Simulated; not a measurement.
# LiPtGa2IrKS2, PBE: a self-consistent calculation at fixed positions

Program: an electronic-structure code (development build), plane waves with its own PAW datasets. The cell is a stack of two films. It was generated, and needn't be a real material.

## Input

Lengths are in Å, energies in eV and positions fractional. Keys for the starting density, mixing and convergence are left out.

```yaml
crystal:
  lattice:
    - [4.003497, -0.041744, 0.035871]
    - [-2.0379, 3.433403, -0.019999]
    - [0.091876, -0.006103, 10.233607]
  atoms:
    - { symbol: Li, position: [0.482809, 0.330238, 0.322386] }
    - { symbol: Pt, position: [0.790379, 0.93679, 0.156303] }
    - { symbol: Ga, position: [0.455003, 0.253771, 0.050061] }
    - { symbol: Ga, position: [0.211967, 0.735231, 0.239066] }
    - { symbol: Ir, position: [0.253285, 0.736356, 0.936957] }
    - { symbol: K, position: [0.000239, 0.065975, 0.644481] }
    - { symbol: S, position: [0.294406, 0.804186, 0.443282] }
    - { symbol: S, position: [0.593512, 0.349762, 0.812997] }
kpoints:
  mp_grid: { grid: [5, 5, 2], shift: [0.0, 0.0, 0.5] }
magnetization:
  spin_polarized: false
scf:
  occupations: { method: fermi_dirac }
  lower_state_search: "off"
hamiltonian:
  pseudopotentials: { kind: paw }
  xc: pbe
basis:
  ecutwfc: 420
```

## Result

- Free energy: -35571.7413 eV per cell, -4446.4677 eV per atom (its zero depends on the PAW datasets)
- Energy extrapolated to zero smearing: -35571.6844 eV per cell
- Valence electrons: 85
- k-points at the start of the run: 25
- Spin: not polarised

Electrons near each atom are the smooth valence density's integral over a sphere (radii in Å: Li 1.40, Pt 1.40, Ga 1.40, Ir 1.40, K 1.40, S 1.32). The spheres may overlap, only waves up to 11 Å⁻¹ are summed, and the values aren't ionic charges.

| Atom | Electrons |
|---|---|
| Li 1 | 3.32 |
| Pt 2 | 17.42 |
| Ga 3 | 12.93 |
| Ga 4 | 13.02 |
| Ir 5 | 16.05 |
| K 6 | 7.97 |
| S 7 | 5.48 |
| S 8 | 5.38 |

Long-wave Fourier components of the smooth valence density, as its integral over the cell times exp(-iG·r), in electrons:

| h k l | d, Å | Re | Im |
|---|---|---|---|
| 0 0 1 | 10.232 | 27.6 | -17.1 |
| 0 0 2 | 5.116 | -0.81 | -10.6 |
| 1 -1 0 | 3.484 | -7.28 | -2.57 |
| 1 0 0 | 3.421 | -4.10 | -13.1 |
| 0 1 0 | 3.412 | 12.7 | 12.3 |
| 0 0 3 | 3.411 | -1.38 | 8.23 |
| 1 -1 1 | 3.315 | -1.80 | -1.58 |
| 1 -1 -1 | 3.282 | -7.21 | -6.61 |
| 1 0 1 | 3.259 | -8.91 | -1.21 |
| 0 1 -1 | 3.238 | -8.86 | 8.14 |
| 0 1 1 | 3.236 | 10.2 | -2.98 |
| 1 0 -1 | 3.230 | -10.5 | -5.47 |
| 1 -1 2 | 2.902 | 4.72 | -24.2 |
| 1 0 2 | 2.864 | 4.98 | -12.4 |

This state isn't known to be the ground state.
